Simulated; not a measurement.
# Sb2Pt2Ca2, r2SCAN: a self-consistent calculation at fixed positions

Program: an electronic-structure code (development build), plane waves with its own PAW datasets. The cell is a known structure type with other elements put in, then strained and with its atoms displaced. It was generated, and needn't be a real material.

## Input

Lengths are in Å, energies in eV and positions fractional. Keys for the starting density, mixing and convergence are left out.

```yaml
crystal:
  lattice:
    - [4.962337, 0.026627, -7.6e-05]
    - [-2.458109, 4.288826, -0.008926]
    - [-9.8e-05, -0.013335, 6.346434]
  atoms:
    - { symbol: Sb, position: [0.380631, 0.710266, 0.765482] }
    - { symbol: Sb, position: [0.683698, 0.30168, 0.282076] }
    - { symbol: Pt, position: [0.360119, 0.714247, 0.221642] }
    - { symbol: Pt, position: [0.605872, 0.333262, 0.755836] }
    - { symbol: Ca, position: [0.962922, 0.985781, 0.980646] }
    - { symbol: Ca, position: [0.008326, 0.96491, 0.478371] }
kpoints:
  mp_grid: { grid: [4, 4, 3], shift: [0.5, 0.0, 0.5] }
magnetization:
  spin_polarized: false
scf:
  occupations: { method: fermi_dirac }
  lower_state_search: "off"
hamiltonian:
  pseudopotentials: { kind: paw }
  xc: r2scan
basis:
  ecutwfc: 500
```

## Result

- Free energy: -41719.6965 eV per cell, -6953.2828 eV per atom (its zero depends on the PAW datasets)
- Energy extrapolated to zero smearing: -41719.6639 eV per cell
- Valence electrons: 86
- k-points at the start of the run: 24
- Spin: not polarised

Electrons near each atom are the smooth valence density's integral over a sphere (radii in Å: Sb 1.40, Pt 1.40, Ca 1.40). The spheres may overlap, only waves up to 11 Å⁻¹ are summed, and the values aren't ionic charges.

| Atom | Electrons |
|---|---|
| Sb 1 | 13.23 |
| Sb 2 | 13.18 |
| Pt 3 | 16.99 |
| Pt 4 | 17.00 |
| Ca 5 | 8.53 |
| Ca 6 | 8.51 |

Long-wave Fourier components of the smooth valence density, as its integral over the cell times exp(-iG·r), in electrons:

| h k l | d, Å | Re | Im |
|---|---|---|---|
| 0 0 1 | 6.346 | 2.10 | 0.33 |
| 1 0 0 | 4.319 | -18.8 | 1.76 |
| 0 1 0 | 4.302 | -2.43 | 4.02 |
| 1 -1 0 | 4.279 | -10.3 | -1.42 |
| 1 0 -1 | 3.574 | -0.29 | 3.31 |
| 0 1 -1 | 3.568 | -4.06 | 6.77 |
| 1 0 1 | 3.567 | -3.37 | -7.57 |
| 0 1 1 | 3.554 | 3.78 | 0.87 |
| 1 -1 1 | 3.551 | 6.17 | 14.3 |
| 1 -1 -1 | 3.544 | -6.56 | -2.00 |
| 0 0 2 | 3.173 | -28.5 | 5.26 |
| 1 0 -2 | 2.560 | 35.1 | -1.18 |
| 0 1 -2 | 2.559 | 15.0 | -1.12 |
| 1 0 2 | 2.555 | 25.4 | 2.13 |

This state isn't known to be the ground state.
